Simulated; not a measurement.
# Br6O2, r2SCAN: a self-consistent calculation at fixed positions

Program: an electronic-structure code (development build), plane waves with its own PAW datasets. The cell is a known structure type with other elements put in, at an estimated volume. It was generated, and needn't be a real material.

## Input

Lengths are in Å, energies in eV and positions fractional. Keys for the starting density, mixing and convergence are left out.

```yaml
crystal:
  lattice:
    - [3.324964, 5.759005, 0.0]
    - [-3.324964, 5.759005, 0.0]
    - [0.0, 0.0, 5.314367]
  atoms:
    - { symbol: Br, position: [0.833, 0.833, 0.25] }
    - { symbol: Br, position: [0.167, 0.666, 0.75] }
    - { symbol: Br, position: [0.334, 0.833, 0.25] }
    - { symbol: Br, position: [0.167, 0.167, 0.75] }
    - { symbol: Br, position: [0.833, 0.334, 0.25] }
    - { symbol: Br, position: [0.666, 0.167, 0.75] }
    - { symbol: O, position: [0.3333, 0.3334, 0.25] }
    - { symbol: O, position: [0.6666, 0.6667, 0.75] }
kpoints:
  mp_grid: { grid: [3, 3, 4], shift: [0.0, 0.0, 0.5] }
magnetization:
  spin_polarized: false
scf:
  occupations: { method: gaussian, width: 0.0344 }
  lower_state_search: "off"
hamiltonian:
  pseudopotentials: { kind: paw }
  xc: r2scan
basis:
  ecutwfc: 500
```

## Result

- Free energy: -17876.8613 eV per cell, -2234.6077 eV per atom (its zero depends on the PAW datasets)
- Energy extrapolated to zero smearing: -17876.8546 eV per cell
- Valence electrons: 54
- k-points at the start of the run: 8
- Spin: not polarised

Electrons near each atom are the smooth valence density's integral over a sphere (radii in Å: Br 1.40, O 0.95). The spheres may overlap, only waves up to 11 Å⁻¹ are summed, and the values aren't ionic charges.

| Atom | Electrons |
|---|---|
| Br 1 | 5.69 |
| Br 2 | 5.69 |
| Br 3 | 5.69 |
| Br 4 | 5.69 |
| Br 5 | 5.69 |
| Br 6 | 5.69 |
| O 7 | 5.14 |
| O 8 | 5.14 |

Long-wave Fourier components of the smooth valence density, as its integral over the cell times exp(-iG·r), in electrons:

| h k l | d, Å | Re | Im |
|---|---|---|---|
| 0 1 0 | 5.759 | -0.27 | 0.00 |
| 1 0 0 | 5.759 | -0.27 | 0.00 |
| 1 1 0 | 5.759 | -0.27 | 0.00 |
| 0 1 1 | 3.906 | -1.69 | 0.00 |
| 0 1 -1 | 3.906 | 1.69 | 0.00 |
| 1 0 1 | 3.906 | -1.69 | 0.00 |
| 1 0 -1 | 3.906 | 1.69 | 0.00 |
| 1 1 1 | 3.906 | 1.69 | 0.00 |
| 1 1 -1 | 3.906 | -1.69 | 0.00 |
| 1 -1 0 | 3.325 | 2.68 | 0.01 |
| 1 2 0 | 3.325 | 2.68 | 0.00 |
| 2 1 0 | 3.325 | 2.68 | 0.00 |
| 0 2 0 | 2.880 | -11.7 | 0.00 |
| 2 0 0 | 2.880 | -11.7 | 0.00 |

This state isn't known to be the ground state.
